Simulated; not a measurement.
# O5GaTlBa2, a composed functional: a self-consistent calculation at fixed positions

Program: an electronic-structure code (development build), plane waves with its own PAW datasets. The cell is a known structure type with other elements put in, at an estimated volume. It was generated, and needn't be a real material.

## Input

Lengths are in Å, energies in eV and positions fractional. Keys for the starting density, mixing and convergence are left out.

```yaml
crystal:
  lattice:
    - [3.913722, 0.0, 0.0]
    - [0.0, 3.913722, 0.0]
    - [0.0, 0.0, 9.697898]
  atoms:
    - { symbol: O, position: [0.5, 0.5, 0.0] }
    - { symbol: Ga, position: [0.0, 0.0, 0.5] }
    - { symbol: O, position: [0.5, 0.0, 0.5] }
    - { symbol: O, position: [0.0, 0.5, 0.5] }
    - { symbol: Tl, position: [0.0, 0.0, 0.0] }
    - { symbol: O, position: [0.0, 0.0, 0.3] }
    - { symbol: O, position: [0.0, 0.0, 0.7] }
    - { symbol: Ba, position: [0.5, 0.5, 0.308] }
    - { symbol: Ba, position: [0.5, 0.5, 0.692] }
kpoints:
  mp_grid: { grid: [5, 5, 2], shift: [0.5, 0.5, 0.5] }
magnetization:
  spin_polarized: false
scf:
  occupations: { method: methfessel_paxton, width: 0.0419 }
  lower_state_search: "off"
hamiltonian:
  pseudopotentials: { kind: paw }
  xc: { exchange: { rpw86: 0.6, rpbe: 0.4 }, correlation: pbe }
basis:
  ecutwfc: 420
```

## Result

- Free energy: -30137.6218 eV per cell, -3348.6246 eV per atom (its zero depends on the PAW datasets)
- Energy extrapolated to zero smearing: -30137.6207 eV per cell
- Valence electrons: 76
- k-points at the start of the run: 6
- Spin: not polarised

Electrons near each atom are the smooth valence density's integral over a sphere (radii in Å: O 0.95, Ga 1.40, Tl 1.40, Ba 1.40). The spheres may overlap, only waves up to 11 Å⁻¹ are summed, and the values aren't ionic charges.

| Atom | Electrons |
|---|---|
| O 1 | 5.39 |
| Ga 2 | 13.23 |
| O 3 | 5.72 |
| O 4 | 5.72 |
| Tl 5 | 11.03 |
| O 6 | 5.61 |
| O 7 | 5.61 |
| Ba 8 | 7.45 |
| Ba 9 | 7.45 |

Long-wave Fourier components of the smooth valence density, as its integral over the cell times exp(-iG·r), in electrons:

| h k l | d, Å | Re | Im |
|---|---|---|---|
| 0 0 1 | 9.698 | -16.2 | 0.00 |
| 0 0 2 | 4.849 | 18.7 | 0.00 |
| 0 1 0 | 3.914 | 13.7 | 0.00 |
| 1 0 0 | 3.914 | 13.7 | 0.00 |
| 0 1 1 | 3.629 | -6.38 | 0.00 |
| 0 1 -1 | 3.629 | -6.38 | 0.00 |
| 1 0 1 | 3.629 | -6.38 | 0.00 |
| 1 0 -1 | 3.629 | -6.38 | 0.00 |
| 0 0 3 | 3.233 | 8.09 | 0.00 |
| 0 1 2 | 3.046 | 9.39 | 0.00 |
| 0 1 -2 | 3.046 | 9.39 | 0.00 |
| 1 0 2 | 3.046 | 9.39 | 0.00 |
| 1 0 -2 | 3.046 | 9.39 | 0.00 |
| 1 1 0 | 2.767 | 25.1 | 0.00 |

This state isn't known to be the ground state.
